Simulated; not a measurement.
# BrCl2S, PBE: a self-consistent calculation at fixed positions

Program: an electronic-structure code (development build), plane waves with its own PAW datasets. The system is an isolated atom, molecule or cluster in a periodic box.

## Input

Lengths are in Å, energies in eV and positions fractional. Keys for the starting density, mixing and convergence are left out.

```yaml
crystal:
  lattice:
    - [12.747918, 0.0, 0.0]
    - [0.0, 12.760725, 0.0]
    - [0.0, 0.0, 11.852005]
  atoms:
    - { symbol: Br, position: [0.539888391, 0.518790899, 0.454360634] }
    - { symbol: Cl, position: [0.610201319, 0.610592539, 0.580735771] }
    - { symbol: Cl, position: [0.389798681, 0.590869385, 0.419264229] }
    - { symbol: S, position: [0.507858857, 0.389407461, 0.516210804] }
kpoints:
  mp_grid: { grid: [1, 1, 1], shift: [0.0, 0.0, 0.0] }
magnetization:
  spin_polarized: false
scf:
  occupations: { method: gaussian, width: 0.0551 }
  lower_state_search: "off"
hamiltonian:
  pseudopotentials: { kind: paw }
  xc: pbe
basis:
  ecutwfc: 420
```

## Result

- Free energy: -5839.7829 eV per cell, -1459.9457 eV per atom (its zero depends on the PAW datasets)
- Energy extrapolated to zero smearing: -5839.7674 eV per cell
- Valence electrons: 27
- k-points at the start of the run: 1
- Spin: not polarised

Electrons near each atom are the smooth valence density's integral over a sphere (radii in Å: Br 1.40, Cl 1.28, S 1.32). The spheres may overlap, only waves up to 11 Å⁻¹ are summed, and the values aren't ionic charges.

| Atom | Electrons |
|---|---|
| Br 1 | 6.94 |
| Cl 2 | 6.28 |
| Cl 3 | 6.25 |
| S 4 | 5.66 |

Long-wave Fourier components of the smooth valence density, as its integral over the cell times exp(-iG·r), in electrons:

| h k l | d, Å | Re | Im |
|---|---|---|---|
| 0 1 0 | 12.761 | -21.7 | 5.13 |
| 1 0 0 | 12.748 | -22.4 | 1.81 |
| 0 0 1 | 11.852 | -23.6 | -1.22 |
| 1 1 0 | 9.019 | 17.8 | -4.48 |
| 1 -1 0 | 9.019 | 18.5 | 1.81 |
| 0 1 1 | 8.684 | 19.3 | -2.46 |
| 0 1 -1 | 8.684 | 18.8 | -5.40 |
| 1 0 1 | 8.680 | 16.1 | -0.57 |
| 1 0 -1 | 8.680 | 23.4 | -2.78 |
| 1 1 1 | 7.177 | -13.2 | 0.03 |
| 1 1 -1 | 7.177 | -18.1 | 7.07 |
| 1 -1 1 | 7.177 | -13.2 | -0.11 |
| 1 -1 -1 | 7.177 | -19.3 | -1.97 |
| 0 2 0 | 6.380 | 9.82 | -7.75 |

This state isn't known to be the ground state.
